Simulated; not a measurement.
# La2In2Se4O2, r2SCAN: a self-consistent calculation at fixed positions

Program: an electronic-structure code (development build), plane waves with its own PAW datasets. The cell is a known structure type with other elements put in, then strained and with its atoms displaced. It was generated, and needn't be a real material.

## Input

Lengths are in Å, energies in eV and positions fractional. Keys for the starting density, mixing and convergence are left out.

```yaml
crystal:
  lattice:
    - [4.329709, -0.023665, 0.034487]
    - [-0.023576, 4.128507, 0.022645]
    - [0.107173, 0.070638, 13.521258]
  atoms:
    - { symbol: La, position: [0.244513, 0.316806, 0.096507] }
    - { symbol: La, position: [0.761095, 0.787432, 0.905774] }
    - { symbol: In, position: [0.265762, 0.246638, 0.609687] }
    - { symbol: In, position: [0.721205, 0.748403, 0.386425] }
    - { symbol: Se, position: [0.275125, 0.293024, 0.43933] }
    - { symbol: Se, position: [0.779357, 0.69044, 0.57177] }
    - { symbol: Se, position: [0.267991, 0.274128, 0.789404] }
    - { symbol: Se, position: [0.766655, 0.730078, 0.22218] }
    - { symbol: O, position: [0.769311, 0.283918, 0.988918] }
    - { symbol: O, position: [0.170525, 0.802462, 0.019069] }
kpoints:
  mp_grid: { grid: [4, 4, 2], shift: [0.5, 0.5, 0.5] }
magnetization:
  spin_polarized: false
scf:
  occupations: { method: gaussian, width: 0.0768 }
  lower_state_search: "off"
hamiltonian:
  pseudopotentials: { kind: paw }
  xc: r2scan
basis:
  ecutwfc: 500
```

## Result

- Free energy: -46815.5083 eV per cell, -4681.5508 eV per atom (its zero depends on the PAW datasets)
- Energy extrapolated to zero smearing: -46815.5083 eV per cell
- Valence electrons: 124
- k-points at the start of the run: 16
- Spin: not polarised

Electrons near each atom are the smooth valence density's integral over a sphere (radii in Å: La 1.40, In 1.40, Se 1.40, O 0.95). The spheres may overlap, only waves up to 11 Å⁻¹ are summed, and the values aren't ionic charges.

| Atom | Electrons |
|---|---|
| La 1 | 8.16 |
| La 2 | 8.15 |
| In 3 | 11.54 |
| In 4 | 11.57 |
| Se 5 | 15.23 |
| Se 6 | 15.10 |
| Se 7 | 15.12 |
| Se 8 | 15.28 |
| O 9 | 5.69 |
| O 10 | 5.71 |

Long-wave Fourier components of the smooth valence density, as its integral over the cell times exp(-iG·r), in electrons:

| h k l | d, Å | Re | Im |
|---|---|---|---|
| 0 0 1 | 13.519 | -12.3 | 0.13 |
| 0 0 2 | 6.760 | 14.4 | 0.02 |
| 0 0 3 | 4.506 | -6.74 | 2.24 |
| 1 0 0 | 4.329 | 1.48 | 0.49 |
| 1 0 1 | 4.142 | 24.4 | -0.20 |
| 0 1 0 | 4.128 | -12.1 | -0.20 |
| 1 0 -1 | 4.104 | -13.7 | 1.01 |
| 0 1 1 | 3.960 | 27.8 | 1.08 |
| 0 1 -1 | 3.936 | -15.3 | -0.83 |
| 1 0 2 | 3.672 | 1.93 | -6.89 |
| 1 0 -2 | 3.619 | 3.56 | 3.58 |
| 0 1 2 | 3.540 | 0.93 | 0.52 |
| 0 1 -2 | 3.506 | -4.53 | -5.73 |
| 0 0 4 | 3.380 | -0.03 | -3.47 |

This state isn't known to be the ground state.
